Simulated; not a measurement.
# Bi, PBE: a self-consistent calculation at fixed positions

Program: an electronic-structure code (development build), plane waves with its own PAW datasets. The system is an isolated atom, molecule or cluster in a periodic box.

## Input

Lengths are in Å, energies in eV and positions fractional. Keys for the starting density, mixing and convergence are left out.

```yaml
crystal:
  lattice:
    - [9.451693, 0.0, 0.0]
    - [0.0, 6.196698, 0.0]
    - [0.0, 0.0, 7.893282]
  atoms:
    - { symbol: Bi, position: [0.950463, 0.471812, 0.88525] }
kpoints:
  mp_grid: { grid: [1, 1, 1], shift: [0.0, 0.0, 0.0] }
magnetization:
  spin_polarized: false
scf:
  occupations: { method: fermi_dirac }
  lower_state_search: "off"
hamiltonian:
  pseudopotentials: { kind: paw }
  xc: pbe
basis:
  ecutwfc: 420
```

## Result

- Free energy: -12392.9737 eV per cell, -12392.9737 eV per atom (its zero depends on the PAW datasets)
- Energy extrapolated to zero smearing: -12392.7690 eV per cell
- Valence electrons: 15
- k-points at the start of the run: 1
- Spin: not polarised

Electrons near each atom are the smooth valence density's integral over a sphere (radii in Å: Bi 1.40). The spheres may overlap, only waves up to 11 Å⁻¹ are summed, and the values aren't ionic charges.

| Atom | Electrons |
|---|---|
| Bi 1 | 12.65 |

Long-wave Fourier components of the smooth valence density, as its integral over the cell times exp(-iG·r), in electrons:

| h k l | d, Å | Re | Im |
|---|---|---|---|
| 1 0 0 | 9.452 | 13.1 | 4.23 |
| 0 0 1 | 7.893 | 10.0 | 8.83 |
| 0 1 0 | 6.197 | -12.4 | -2.22 |
| 1 0 1 | 6.059 | 6.36 | 10.6 |
| 1 0 -1 | 6.059 | 11.4 | -4.94 |
| 1 1 0 | 5.182 | -10.4 | -5.51 |
| 1 -1 0 | 5.182 | -11.6 | -1.57 |
| 0 1 1 | 4.874 | -7.11 | -8.92 |
| 0 1 -1 | 4.874 | -9.76 | 5.90 |
| 2 0 0 | 4.726 | 9.01 | 6.47 |
| 1 1 1 | 4.332 | -3.77 | -9.98 |
| 1 1 -1 | 4.332 | -10.4 | 2.46 |
| 1 -1 1 | 4.332 | -7.00 | -8.05 |
| 1 -1 -1 | 4.332 | -8.88 | 5.91 |

This state isn't known to be the ground state.
